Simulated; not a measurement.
# MoKCs2F6, a composed functional: a self-consistent calculation at fixed positions

Program: an electronic-structure code (development build), plane waves with its own PAW datasets. The cell is a known structure type with other elements put in, then strained and with its atoms displaced. It was generated, and needn't be a real material.

## Input

Lengths are in Å, energies in eV and positions fractional. Keys for the starting density, mixing and convergence are left out.

```yaml
crystal:
  lattice:
    - [0.016913, 4.476591, 4.483342]
    - [4.420423, 0.028993, 4.471263]
    - [4.444342, 4.488431, 0.005073]
  atoms:
    - { symbol: Mo, position: [0.003302, 0.986081, 0.01392] }
    - { symbol: K, position: [0.503448, 0.481296, 0.492115] }
    - { symbol: Cs, position: [0.252095, 0.257287, 0.237592] }
    - { symbol: Cs, position: [0.729602, 0.777316, 0.757615] }
    - { symbol: F, position: [0.754419, 0.240007, 0.247844] }
    - { symbol: F, position: [0.223552, 0.775316, 0.226478] }
    - { symbol: F, position: [0.217819, 0.765401, 0.754236] }
    - { symbol: F, position: [0.781325, 0.218114, 0.759765] }
    - { symbol: F, position: [0.234942, 0.226662, 0.771657] }
    - { symbol: F, position: [0.781877, 0.782897, 0.200339] }
kpoints:
  mp_grid: { grid: [4, 4, 4], shift: [0.0, 0.5, 0.5] }
magnetization:
  spin_polarized: false
scf:
  occupations: { method: fermi_dirac }
  lower_state_search: "off"
hamiltonian:
  pseudopotentials: { kind: paw }
  xc:
    exchange: { pbe: { weight: 1.0, kappa: 0.77, mu: 0.2503 } }
    correlation: pbe
basis:
  ecutwfc: 420
```

## Result

- Free energy: -22791.2081 eV per cell, -2279.1208 eV per atom (its zero depends on the PAW datasets)
- Energy extrapolated to zero smearing: -22791.0126 eV per cell
- Valence electrons: 83
- k-points at the start of the run: 32
- Spin: not polarised

Electrons near each atom are the smooth valence density's integral over a sphere (radii in Å: Mo 1.40, K 1.40, Cs 1.40, F 0.96). The spheres may overlap, only waves up to 11 Å⁻¹ are summed, and the values aren't ionic charges.

| Atom | Electrons |
|---|---|
| Mo 1 | 12.91 |
| K 2 | 8.09 |
| Cs 3 | 6.71 |
| Cs 4 | 6.71 |
| F 5 | 6.72 |
| F 6 | 6.76 |
| F 7 | 6.70 |
| F 8 | 6.71 |
| F 9 | 6.72 |
| F 10 | 6.76 |

Long-wave Fourier components of the smooth valence density, as its integral over the cell times exp(-iG·r), in electrons:

| h k l | d, Å | Re | Im |
|---|---|---|---|
| 1 1 1 | 5.164 | 5.76 | -1.16 |
| 0 0 1 | 5.157 | 9.08 | -0.87 |
| 1 0 0 | 5.138 | 8.78 | -0.13 |
| 0 1 0 | 5.120 | 10.2 | -0.07 |
| 1 1 0 | 4.475 | 19.8 | 3.81 |
| 1 0 1 | 4.468 | 19.5 | -0.55 |
| 0 1 1 | 4.424 | 19.0 | 3.91 |
| 2 1 1 | 3.168 | 9.33 | 2.33 |
| 1 1 2 | 3.158 | 8.65 | -0.61 |
| 0 1 -1 | 3.156 | 9.89 | 2.29 |
| 1 0 -1 | 3.148 | 9.45 | 0.20 |
| 1 2 1 | 3.143 | 8.68 | 1.48 |
| 1 -1 0 | 3.129 | 9.18 | -1.55 |
| 2 1 2 | 2.701 | -2.30 | -2.17 |

This state isn't known to be the ground state.
